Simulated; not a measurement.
# La4Cd2Ir4, r2SCAN +U: a self-consistent calculation at fixed positions

Program: an electronic-structure code (development build), plane waves with its own PAW datasets. The cell is a known structure type with other elements put in, at an estimated volume. It was generated, and needn't be a real material.

## Input

Lengths are in Å, energies in eV and positions fractional. Keys for the starting density, mixing and convergence are left out.

```yaml
crystal:
  lattice:
    - [4.340952, 0.0, 0.0]
    - [2.170476, -8.252486, 0.0]
    - [0.0, 0.0, -7.40937]
  atoms:
    - { symbol: La, position: [0.29708, 0.40584, 0.39476] }
    - { symbol: La, position: [0.70292, 0.59416, 0.89476] }
    - { symbol: La, position: [0.46603, 0.06794, 0.73448] }
    - { symbol: La, position: [0.53397, 0.93206, 0.23448] }
    - { symbol: Cd, position: [0.09575, 0.8085, 0.57788] }
    - { symbol: Cd, position: [0.90425, 0.1915, 0.07788] }
    - { symbol: Ir, position: [0.06294, 0.87412, 0.94128] }
    - { symbol: Ir, position: [0.93706, 0.12588, 0.44128] }
    - { symbol: Ir, position: [0.32509, 0.34982, 0.98596] }
    - { symbol: Ir, position: [0.67491, 0.65018, 0.48596] }
kpoints:
  mp_grid: { grid: [4, 2, 3], shift: [0.0, 0.0, 0.0] }
magnetization:
  spin_polarized: false
scf:
  occupations: { method: fermi_dirac }
  lower_state_search: "off"
hamiltonian:
  pseudopotentials: { kind: paw }
  xc: r2scan
  hubbard:
    projectors: all-electron-ortho-atomic
    sites: [{ species: Ir, l: d, u_eff: 3.51 }]
basis:
  ecutwfc: 500
```

## Result

- Free energy: -89385.1537 eV per cell, -8938.5154 eV per atom (its zero depends on the PAW datasets)
- Energy extrapolated to zero smearing: -89385.0841 eV per cell
- Valence electrons: 152
- k-points at the start of the run: 12
- Spin: not polarised

Electrons near each atom are the smooth valence density's integral over a sphere (radii in Å: La 1.40, Cd 1.40, Ir 1.40). The spheres may overlap, only waves up to 11 Å⁻¹ are summed, and the values aren't ionic charges.

| Atom | Electrons |
|---|---|
| La 1 | 8.13 |
| La 2 | 8.13 |
| La 3 | 8.19 |
| La 4 | 8.19 |
| Cd 5 | 18.99 |
| Cd 6 | 18.99 |
| Ir 7 | 16.10 |
| Ir 8 | 16.10 |
| Ir 9 | 16.15 |
| Ir 10 | 16.15 |

Eigenvalues of the Hubbard occupation matrices (for one spin):

- Ir 7 5d: 0.81 0.86 0.86 0.87 0.87
- Ir 8 5d: 0.81 0.86 0.86 0.87 0.87
- Ir 9 5d: 0.84 0.85 0.86 0.87 0.88
- Ir 10 5d: 0.84 0.85 0.86 0.87 0.88

Long-wave Fourier components of the smooth valence density, as its integral over the cell times exp(-iG·r), in electrons:

| h k l | d, Å | Re | Im |
|---|---|---|---|
| 0 1 0 | 8.252 | 18.8 | 0.00 |
| 0 1 1 | 5.513 | -19.7 | -25.7 |
| 0 1 -1 | 5.513 | 19.7 | -25.7 |
| 1 0 0 | 4.198 | 23.1 | 0.00 |
| 1 1 0 | 4.198 | 23.1 | 0.00 |
| 0 2 0 | 4.126 | -19.4 | 0.00 |
| 0 0 2 | 3.705 | 50.7 | 3.70 |
| 1 0 1 | 3.653 | 9.20 | -6.58 |
| 1 0 -1 | 3.653 | -9.20 | -6.58 |
| 1 1 1 | 3.653 | -9.21 | 6.58 |
| 1 1 -1 | 3.653 | 9.21 | 6.58 |
| 0 2 1 | 3.605 | -6.19 | 20.0 |
| 0 2 -1 | 3.605 | 6.19 | 20.0 |
| 1 2 0 | 3.408 | 23.8 | 0.00 |

This state isn't known to be the ground state.
